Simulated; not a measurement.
# PdHgCl6Cs2, PBE0: a self-consistent calculation at fixed positions

Program: an electronic-structure code (development build), plane waves with its own PAW datasets. The cell matches entry 1534699 of the Crystallography Open Database, at 1.010 times its volume per atom.

## Input

Lengths are in Å, energies in eV and positions fractional. Keys for the starting density, mixing and convergence are left out.

```yaml
crystal:
  lattice:
    - [0.0, 7.456097, 0.0]
    - [7.456097, 0.0, 0.0]
    - [3.728049, 3.728049, -5.454629]
  atoms:
    - { symbol: Pd, position: [0.0, 0.0, 0.0] }
    - { symbol: Hg, position: [0.5, 0.5, 0.0] }
    - { symbol: Cl, position: [0.288, 0.288, 0.424] }
    - { symbol: Cl, position: [0.712, 0.712, 0.576] }
    - { symbol: Cs, position: [0.75, 0.25, 0.5] }
    - { symbol: Cs, position: [0.25, 0.75, 0.5] }
    - { symbol: Cl, position: [0.218, 0.218, 0.0] }
    - { symbol: Cl, position: [0.218, 0.782, 0.0] }
    - { symbol: Cl, position: [0.782, 0.782, 0.0] }
    - { symbol: Cl, position: [0.782, 0.218, 0.0] }
kpoints:
  mp_grid: { grid: [2, 2, 2], shift: [0, 0, 0] }
magnetization:
  spin_polarized: false
scf:
  occupations: { method: fermi_dirac }
hamiltonian:
  pseudopotentials: { kind: paw }
  xc: pbe0
basis:
  ecutwfc: 420
```

## Result

The hybrid ran on the mesh above. Its free energy and density were then corrected to a 3×3×4 mesh, by adding the change that a PBE run showed between the two meshes.

- Free energy: -38632.7614 eV per cell, -3863.2761 eV per atom (its zero depends on the PAW datasets)
- Valence electrons: 98
- k-points at the start of the run: 4
- Spin: not polarised

Electrons near each atom are the smooth valence density's integral over a sphere (radii in Å: Pd 1.40, Hg 1.40, Cl 1.28, Cs 1.40). The spheres may overlap, only waves up to 11 Å⁻¹ are summed, and the values aren't ionic charges.

| Atom | Electrons |
|---|---|
| Pd 1 | 17.41 |
| Hg 2 | 18.58 |
| Cl 3 | 6.25 |
| Cl 4 | 6.25 |
| Cs 5 | 6.68 |
| Cs 6 | 6.68 |
| Cl 7 | 6.27 |
| Cl 8 | 6.27 |
| Cl 9 | 6.27 |
| Cl 10 | 6.27 |

Long-wave Fourier components of the smooth valence density, as its integral over the cell times exp(-iG·r), in electrons:

| h k l | d, Å | Re | Im |
|---|---|---|---|
| 0 1 0 | 6.156 | 0.46 | 0.00 |
| 0 1 1 | 6.156 | 0.46 | 0.00 |
| 1 0 0 | 6.156 | 0.46 | 0.00 |
| 1 0 1 | 6.156 | 0.46 | 0.00 |
| 0 0 1 | 5.455 | 33.0 | 0.00 |
| 1 1 1 | 5.272 | 32.2 | 0.00 |
| 1 -1 0 | 5.272 | 32.2 | 0.00 |
| 1 1 2 | 3.791 | 29.2 | 0.00 |
| 1 1 0 | 3.791 | 29.2 | 0.00 |
| 1 -1 1 | 3.791 | 29.2 | 0.00 |
| 1 -1 -1 | 3.791 | 29.2 | 0.00 |
| 0 2 1 | 3.728 | 28.5 | 0.00 |
| 2 0 1 | 3.728 | 28.5 | 0.00 |
| 0 1 2 | 3.268 | 7.37 | 0.00 |

This state isn't known to be the ground state.
